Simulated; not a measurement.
# Mg4Zn8, PBE: a self-consistent calculation at fixed positions

Program: an electronic-structure code (development build), plane waves with its own PAW datasets. The cell is a slab in vacuum. It was generated, and needn't be a real material.

## Input

Lengths are in Å, energies in eV and positions fractional. Keys for the starting density, mixing and convergence are left out.

```yaml
crystal:
  lattice:
    - [8.584533, 0.0, 0.0]
    - [-0.037585, -5.120355, 0.0]
    - [0.0, 0.0, 16.001709]
  atoms:
    - { symbol: Mg, position: [0.058815, 0.502592, 0.069255] }
    - { symbol: Mg, position: [0.584266, 0.921021, 0.16161] }
    - { symbol: Mg, position: [0.419787, 0.502078, 0.061034] }
    - { symbol: Mg, position: [0.92598, 0.875606, 0.146094] }
    - { symbol: Zn, position: [0.984362, 0.490349, 0.26255] }
    - { symbol: Zn, position: [0.546268, 0.42883, 0.24996] }
    - { symbol: Zn, position: [0.246598, 0.020913, 0.069506] }
    - { symbol: Zn, position: [0.749018, 0.250664, 0.032391] }
    - { symbol: Zn, position: [0.224126, 0.692684, 0.206043] }
    - { symbol: Zn, position: [0.741857, 0.477898, 0.143177] }
    - { symbol: Zn, position: [0.258107, 0.223753, 0.225305] }
    - { symbol: Zn, position: [0.735749, 0.688628, 0.019437] }
kpoints:
  mp_grid: { grid: [2, 4, 1], shift: [0.0, 0.0, 0.0] }
magnetization:
  spin_polarized: false
scf:
  occupations: { method: fermi_dirac }
  lower_state_search: "off"
hamiltonian:
  pseudopotentials: { kind: paw }
  xc: pbe
basis:
  ecutwfc: 420
```

## Result

- Free energy: -34241.9791 eV per cell, -2853.4983 eV per atom (its zero depends on the PAW datasets)
- Energy extrapolated to zero smearing: -34241.9002 eV per cell
- Valence electrons: 136
- k-points at the start of the run: 6
- Spin: not polarised

Electrons near each atom are the smooth valence density's integral over a sphere (radii in Å: Mg 1.40, Zn 1.40). The spheres may overlap, only waves up to 11 Å⁻¹ are summed, and the values aren't ionic charges.

| Atom | Electrons |
|---|---|
| Mg 1 | 8.90 |
| Mg 2 | 8.85 |
| Mg 3 | 8.81 |
| Mg 4 | 9.00 |
| Zn 5 | 11.01 |
| Zn 6 | 11.06 |
| Zn 7 | 11.06 |
| Zn 8 | 11.43 |
| Zn 9 | 11.24 |
| Zn 10 | 11.73 |
| Zn 11 | 11.12 |
| Zn 12 | 11.36 |

Long-wave Fourier components of the smooth valence density, as its integral over the cell times exp(-iG·r), in electrons:

| h k l | d, Å | Re | Im |
|---|---|---|---|
| 0 0 1 | 16.002 | 74.6 | -88.6 |
| 1 0 0 | 8.584 | 1.09 | 5.54 |
| 0 0 2 | 8.001 | -10.6 | -65.4 |
| 1 0 1 | 7.564 | -6.12 | 10.4 |
| 1 0 -1 | 7.564 | 5.04 | 13.4 |
| 1 0 2 | 5.853 | 1.57 | 17.8 |
| 1 0 -2 | 5.853 | -3.36 | 18.1 |
| 0 0 3 | 5.334 | -9.38 | -7.69 |
| 0 1 0 | 5.120 | -29.0 | 1.18 |
| 0 1 1 | 4.877 | -8.88 | 25.4 |
| 0 1 -1 | 4.877 | -8.64 | -16.8 |
| 1 0 3 | 4.530 | 11.4 | 6.21 |
| 1 0 -3 | 4.530 | -10.8 | 9.86 |
| 1 -1 0 | 4.412 | 0.56 | -18.8 |

This state isn't known to be the ground state.
